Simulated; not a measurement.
# Au6In6La6, PBE: a self-consistent calculation at fixed positions

Program: an electronic-structure code (development build), plane waves with its own PAW datasets. The cell is strained, with displaced atoms. It was generated, and needn't be a real material.

## Input

Lengths are in Å, energies in eV and positions fractional. Keys for the starting density, mixing and convergence are left out.

```yaml
crystal:
  lattice:
    - [7.905097, -0.063597, -0.081672]
    - [-4.007625, 6.87239, 0.124877]
    - [-0.091217, 0.108383, 8.908639]
  atoms:
    - { symbol: Au, position: [0.974259, 0.930883, 0.270595] }
    - { symbol: Au, position: [0.984948, 0.995178, 0.782783] }
    - { symbol: In, position: [0.232103, 0.982341, 0.012028] }
    - { symbol: In, position: [0.243621, 0.020865, 0.494425] }
    - { symbol: In, position: [0.817841, 0.791239, 0.996609] }
    - { symbol: In, position: [0.744985, 0.750721, 0.510827] }
    - { symbol: In, position: [0.981417, 0.225721, 0.014366] }
    - { symbol: In, position: [0.01624, 0.231836, 0.487331] }
    - { symbol: Au, position: [0.33289, 0.677299, 0.986171] }
    - { symbol: Au, position: [0.357798, 0.648678, 0.49702] }
    - { symbol: Au, position: [0.688656, 0.387091, 0.002349] }
    - { symbol: Au, position: [0.675116, 0.327566, 0.50626] }
    - { symbol: La, position: [0.614388, 0.000765, 0.272317] }
    - { symbol: La, position: [0.602811, 0.027731, 0.713613] }
    - { symbol: La, position: [0.449997, 0.453356, 0.266135] }
    - { symbol: La, position: [0.446057, 0.438344, 0.740681] }
    - { symbol: La, position: [0.980627, 0.573522, 0.278814] }
    - { symbol: La, position: [0.990368, 0.566486, 0.750485] }
kpoints:
  mp_grid: { grid: [3, 3, 2], shift: [0.5, 0.0, 0.5] }
magnetization:
  spin_polarized: false
scf:
  occupations: { method: fermi_dirac }
  lower_state_search: "off"
hamiltonian:
  pseudopotentials: { kind: paw }
  xc: pbe
basis:
  ecutwfc: 420
```

## Result

- Free energy: -149994.0137 eV per cell, -8333.0008 eV per atom (its zero depends on the PAW datasets)
- Energy extrapolated to zero smearing: -149993.8332 eV per cell
- Valence electrons: 258
- k-points at the start of the run: 9
- Spin: not polarised

Electrons near each atom are the smooth valence density's integral over a sphere (radii in Å: Au 1.40, In 1.40, La 1.40). The spheres may overlap, only waves up to 11 Å⁻¹ are summed, and the values aren't ionic charges.

| Atom | Electrons |
|---|---|
| Au 1 | 18.00 |
| Au 2 | 17.98 |
| In 3 | 11.45 |
| In 4 | 11.48 |
| In 5 | 11.74 |
| In 6 | 11.63 |
| In 7 | 11.43 |
| In 8 | 11.49 |
| Au 9 | 17.77 |
| Au 10 | 17.93 |
| Au 11 | 17.84 |
| Au 12 | 17.98 |
| La 13 | 8.18 |
| La 14 | 8.21 |
| La 15 | 8.19 |
| La 16 | 8.19 |
| La 17 | 8.23 |
| La 18 | 8.17 |

Long-wave Fourier components of the smooth valence density, as its integral over the cell times exp(-iG·r), in electrons:

| h k l | d, Å | Re | Im |
|---|---|---|---|
| 0 0 1 | 8.905 | -5.45 | -0.83 |
| 1 -1 0 | 6.890 | 20.1 | -3.98 |
| 0 1 0 | 6.838 | 7.79 | 10.3 |
| 1 0 0 | 6.797 | 16.8 | 13.6 |
| 1 -1 -1 | 5.530 | 2.78 | -5.12 |
| 0 1 1 | 5.488 | 7.08 | 6.00 |
| 1 0 -1 | 5.417 | 11.4 | 1.81 |
| 1 0 1 | 5.389 | 12.9 | -3.59 |
| 1 -1 1 | 5.372 | -4.88 | -7.77 |
| 0 1 -1 | 5.361 | -3.29 | 7.74 |
| 0 0 2 | 4.453 | 52.6 | 11.4 |
| 1 -2 0 | 3.976 | 49.6 | -19.3 |
| 2 -1 0 | 3.952 | 55.0 | 5.38 |
| 1 1 0 | 3.922 | 58.4 | -10.1 |

This state isn't known to be the ground state.
